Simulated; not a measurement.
# C2Se2, a composed functional: a self-consistent calculation at fixed positions

Program: an electronic-structure code (development build), plane waves with its own PAW datasets. The cell is disordered. It was generated, and needn't be a real material.

## Input

Lengths are in Å, energies in eV and positions fractional. Keys for the starting density, mixing and convergence are left out.

```yaml
crystal:
  lattice:
    - [4.242865, 0.030335, -0.086312]
    - [-0.192579, 4.011431, -0.437463]
    - [-1.223501, 1.122987, 4.213466]
  atoms:
    - { symbol: C, position: [0.378075, 0.001003, 0.782728] }
    - { symbol: C, position: [0.708156, 0.467571, 0.823776] }
    - { symbol: Se, position: [0.303234, 0.345423, 0.206187] }
    - { symbol: Se, position: [0.852504, 0.812717, 0.33649] }
kpoints:
  mp_grid: { grid: [5, 5, 4], shift: [0.0, 0.5, 0.5] }
magnetization:
  spin_polarized: false
scf:
  occupations: { method: fermi_dirac }
  lower_state_search: "off"
hamiltonian:
  pseudopotentials: { kind: paw }
  xc:
    exchange: { pbe: { weight: 1.0, kappa: 0.689, mu: 0.2765 } }
    correlation: pbe
basis:
  ecutwfc: 420
```

## Result

- Free energy: -11484.5612 eV per cell, -2871.1403 eV per atom (its zero depends on the PAW datasets)
- Energy extrapolated to zero smearing: -11484.5247 eV per cell
- Valence electrons: 40
- k-points at the start of the run: 50
- Spin: not polarised

Electrons near each atom are the smooth valence density's integral over a sphere (radii in Å: C 1.06, Se 1.40). The spheres may overlap, only waves up to 11 Å⁻¹ are summed, and the values aren't ionic charges.

| Atom | Electrons |
|---|---|
| C 1 | 3.01 |
| C 2 | 3.02 |
| Se 3 | 14.59 |
| Se 4 | 14.60 |

Long-wave Fourier components of the smooth valence density, as its integral over the cell times exp(-iG·r), in electrons:

| h k l | d, Å | Re | Im |
|---|---|---|---|
| 0 0 1 | 4.286 | -1.24 | -17.9 |
| 1 0 0 | 4.065 | 0.67 | -1.03 |
| 0 1 0 | 3.989 | -2.18 | 0.67 |
| 1 0 -1 | 3.487 | -2.25 | -2.45 |
| 0 1 1 | 3.174 | -4.07 | -5.41 |
| 1 1 0 | 2.858 | -12.1 | 14.2 |
| 1 -1 0 | 2.836 | 18.7 | -3.23 |
| 1 -1 -1 | 2.795 | -6.17 | 20.2 |
| 0 1 -1 | 2.719 | -4.29 | -9.61 |
| 1 0 1 | 2.602 | -6.87 | -9.63 |
| 1 1 -1 | 2.483 | -15.6 | -12.0 |
| 1 1 1 | 2.285 | 16.3 | 5.67 |
| 1 0 -2 | 2.168 | 11.7 | -1.58 |
| 0 0 2 | 2.143 | -12.8 | 4.52 |

This state isn't known to be the ground state.
